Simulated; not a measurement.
# ErPt, r2SCAN: a self-consistent calculation at fixed positions

Program: an electronic-structure code (development build), plane waves with its own PAW datasets. The cell is a known structure type with other elements put in, then strained and with its atoms displaced. It was generated, and needn't be a real material.

## Input

Lengths are in Å, energies in eV and positions fractional. Keys for the starting density, mixing and convergence are left out.

```yaml
crystal:
  lattice:
    - [-0.004236, 2.699085, 2.695822]
    - [2.685597, 0.004661, 2.686925]
    - [2.687181, 2.691772, 0.003077]
  atoms:
    - { symbol: Er, position: [0.937049, 0.031039, 0.028764] }
    - { symbol: Pt, position: [0.493806, 0.537877, 0.543998] }
kpoints:
  mp_grid: { grid: [6, 6, 6], shift: [0.0, 0.0, 0.5] }
magnetization:
  spin_polarized: false
scf:
  occupations: { method: fermi_dirac, width: 0.0552 }
  lower_state_search: standard
hamiltonian:
  pseudopotentials: { kind: paw }
  xc: r2scan
basis:
  ecutwfc: 500
```

## Result

- Free energy: -24634.6252 eV per cell, -12317.3126 eV per atom (its zero depends on the PAW datasets)
- Energy extrapolated to zero smearing: -24634.5455 eV per cell
- Valence electrons: 40
- k-points at the start of the run: 108
- Spin: not polarised

Electrons near each atom are the smooth valence density's integral over a sphere (radii in Å: Er 1.40, Pt 1.40). The spheres may overlap, only waves up to 11 Å⁻¹ are summed, and the values aren't ionic charges.

| Atom | Electrons |
|---|---|
| Er 1 | 20.43 |
| Pt 2 | 17.37 |

Long-wave Fourier components of the smooth valence density, as its integral over the cell times exp(-iG·r), in electrons:

| h k l | d, Å | Re | Im |
|---|---|---|---|
| 1 0 0 | 3.115 | 2.43 | 5.33 |
| 1 1 1 | 3.108 | 4.85 | 5.50 |
| 0 0 1 | 3.103 | 3.76 | 0.42 |
| 0 1 0 | 3.101 | 3.61 | -0.22 |
| 1 0 1 | 2.693 | 22.7 | 0.56 |
| 1 1 0 | 2.690 | 22.8 | 0.74 |
| 0 1 1 | 2.688 | 21.0 | -9.76 |
| 2 1 1 | 1.907 | 14.1 | 1.40 |
| 1 -1 0 | 1.904 | 13.6 | 6.94 |
| 1 0 -1 | 1.904 | 13.6 | 7.04 |
| 1 1 2 | 1.902 | 13.7 | -5.53 |
| 1 2 1 | 1.899 | 13.8 | -5.48 |
| 0 1 -1 | 1.899 | 15.4 | 0.09 |
| 2 0 1 | 1.626 | 2.27 | 5.21 |

This state isn't known to be the ground state.
